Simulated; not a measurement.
# SmO6MoBa2, r2SCAN: a self-consistent calculation at fixed positions

Program: an electronic-structure code (development build), plane waves with its own PAW datasets. The cell matches entry 4002377 of the Crystallography Open Database, at 1.036 times its volume per atom.

## Input

Lengths are in Å, energies in eV and positions fractional. Keys for the starting density, mixing and convergence are left out.

```yaml
crystal:
  lattice:
    - [0.0, 6.061243, 0.0]
    - [6.061243, 0.0, 0.0]
    - [3.030622, 3.030622, -4.30103]
  atoms:
    - { symbol: Sm, position: [0.5, 0.5, 0.0] }
    - { symbol: O, position: [0.232, 0.232, 0.536] }
    - { symbol: O, position: [0.768, 0.768, 0.464] }
    - { symbol: Mo, position: [0.0, 0.0, 0.0] }
    - { symbol: Ba, position: [0.75, 0.25, 0.5] }
    - { symbol: Ba, position: [0.25, 0.75, 0.5] }
    - { symbol: O, position: [0.2341, 0.2341, 0.0] }
    - { symbol: O, position: [0.2341, 0.7659, 0.0] }
    - { symbol: O, position: [0.7659, 0.7659, 0.0] }
    - { symbol: O, position: [0.7659, 0.2341, 0.0] }
kpoints:
  mp_grid: { grid: [4, 4, 4], shift: [0.0, 0.0, 0.0] }
magnetization:
  spin_polarized: false
scf:
  occupations: { method: fermi_dirac, width: 0.0234 }
  lower_state_search: standard
hamiltonian:
  pseudopotentials: { kind: paw }
  xc: r2scan
basis:
  ecutwfc: 500
```

## Result

- Free energy: -28575.1695 eV per cell, -2857.5170 eV per atom (its zero depends on the PAW datasets)
- Energy extrapolated to zero smearing: -28575.1576 eV per cell
- Valence electrons: 86
- k-points at the start of the run: 13
- Spin: not polarised

Electrons near each atom are the smooth valence density's integral over a sphere (radii in Å: Sm 1.40, O 0.95, Mo 1.40, Ba 1.40). The spheres may overlap, only waves up to 11 Å⁻¹ are summed, and the values aren't ionic charges.

| Atom | Electrons |
|---|---|
| Sm 1 | 13.90 |
| O 2 | 5.70 |
| O 3 | 5.70 |
| Mo 4 | 13.08 |
| Ba 5 | 7.32 |
| Ba 6 | 7.32 |
| O 7 | 5.70 |
| O 8 | 5.70 |
| O 9 | 5.70 |
| O 10 | 5.70 |

Long-wave Fourier components of the smooth valence density, as its integral over the cell times exp(-iG·r), in electrons:

| h k l | d, Å | Re | Im |
|---|---|---|---|
| 0 1 1 | 4.955 | 1.88 | 0.00 |
| 1 0 1 | 4.955 | 1.88 | 0.00 |
| 0 1 0 | 4.955 | 1.88 | 0.00 |
| 1 0 0 | 4.955 | 1.88 | 0.00 |
| 0 0 1 | 4.301 | 21.1 | 0.00 |
| 1 -1 0 | 4.286 | 21.0 | 0.00 |
| 1 1 1 | 4.286 | 21.0 | 0.00 |
| 1 1 2 | 3.036 | 14.5 | 0.00 |
| 1 -1 1 | 3.036 | 14.5 | 0.00 |
| 1 -1 -1 | 3.036 | 14.5 | 0.00 |
| 1 1 0 | 3.036 | 14.5 | 0.00 |
| 0 2 1 | 3.031 | 14.4 | 0.00 |
| 2 0 1 | 3.031 | 14.4 | 0.00 |
| 0 1 2 | 2.592 | -2.19 | 0.00 |

This state isn't known to be the ground state.
